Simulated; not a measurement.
# C3GeH6, r2SCAN0: a self-consistent calculation at fixed positions

Program: an electronic-structure code (development build), plane waves with its own PAW datasets. The system is an isolated atom, molecule or cluster in a periodic box.

## Input

Lengths are in Å, energies in eV and positions fractional. Keys for the starting density, mixing and convergence are left out.

```yaml
crystal:
  lattice:
    - [11.009577, 0.0, 0.0]
    - [0.0, 13.761966, 0.0]
    - [0.0, 0.0, 11.61905]
  atoms:
    - { symbol: C, position: [0.562101246, 0.641026902, 0.608952618] }
    - { symbol: C, position: [0.535175215, 0.570934286, 0.549026747] }
    - { symbol: Ge, position: [0.505181879, 0.451640165, 0.463895315] }
    - { symbol: C, position: [0.578953605, 0.339896377, 0.542195005] }
    - { symbol: H, position: [0.578716652, 0.707925137, 0.654057387] }
    - { symbol: H, position: [0.559314984, 0.461363103, 0.345942613] }
    - { symbol: H, position: [0.365093436, 0.436520668, 0.455813658] }
    - { symbol: H, position: [0.505927565, 0.292074863, 0.574811986] }
    - { symbol: H, position: [0.631400841, 0.365758894, 0.612753] }
    - { symbol: H, position: [0.634906564, 0.302288976, 0.485416614] }
kpoints:
  mp_grid: { grid: [1, 1, 1], shift: [0, 0, 0] }
magnetization:
  spin_polarized: false
scf:
  occupations: { method: fixed }
hamiltonian:
  pseudopotentials: { kind: paw }
  xc: r2scan0
basis:
  ecutwfc: 500
```

## Result

- Free energy: -5149.8473 eV per cell, -514.9847 eV per atom (its zero depends on the PAW datasets)
- Valence electrons: 32
- k-points at the start of the run: 1
- Spin: not polarised

Electrons near each atom are the smooth valence density's integral over a sphere (radii in Å: C 1.06, Ge 1.40, H 0.66). The spheres may overlap, only waves up to 11 Å⁻¹ are summed, and the values aren't ionic charges.

| Atom | Electrons |
|---|---|
| C 1 | 4.43 |
| C 2 | 4.31 |
| Ge 3 | 13.63 |
| C 4 | 4.53 |
| H 5 | 0.85 |
| H 6 | 0.72 |
| H 7 | 0.68 |
| H 8 | 0.85 |
| H 9 | 0.90 |
| H 10 | 0.94 |

Long-wave Fourier components of the smooth valence density, as its integral over the cell times exp(-iG·r), in electrons:

| h k l | d, Å | Re | Im |
|---|---|---|---|
| 0 1 0 | 13.762 | -24.5 | -4.88 |
| 0 0 1 | 11.619 | -28.2 | 2.27 |
| 1 0 0 | 11.010 | -28.8 | 6.09 |
| 0 1 1 | 8.878 | 19.3 | 5.28 |
| 0 1 -1 | 8.878 | 24.5 | 5.23 |
| 1 1 0 | 8.597 | 23.2 | 0.57 |
| 1 -1 0 | 8.597 | 21.6 | -7.59 |
| 1 0 1 | 7.992 | 23.4 | -6.73 |
| 1 0 -1 | 7.992 | 27.7 | -3.28 |
| 1 1 1 | 6.911 | -17.5 | -2.28 |
| 1 1 -1 | 6.911 | -24.7 | -0.93 |
| 1 -1 1 | 6.911 | -20.3 | 7.44 |
| 1 -1 -1 | 6.911 | -17.9 | 7.15 |
| 0 2 0 | 6.881 | 9.68 | 6.63 |

This state isn't known to be the ground state.
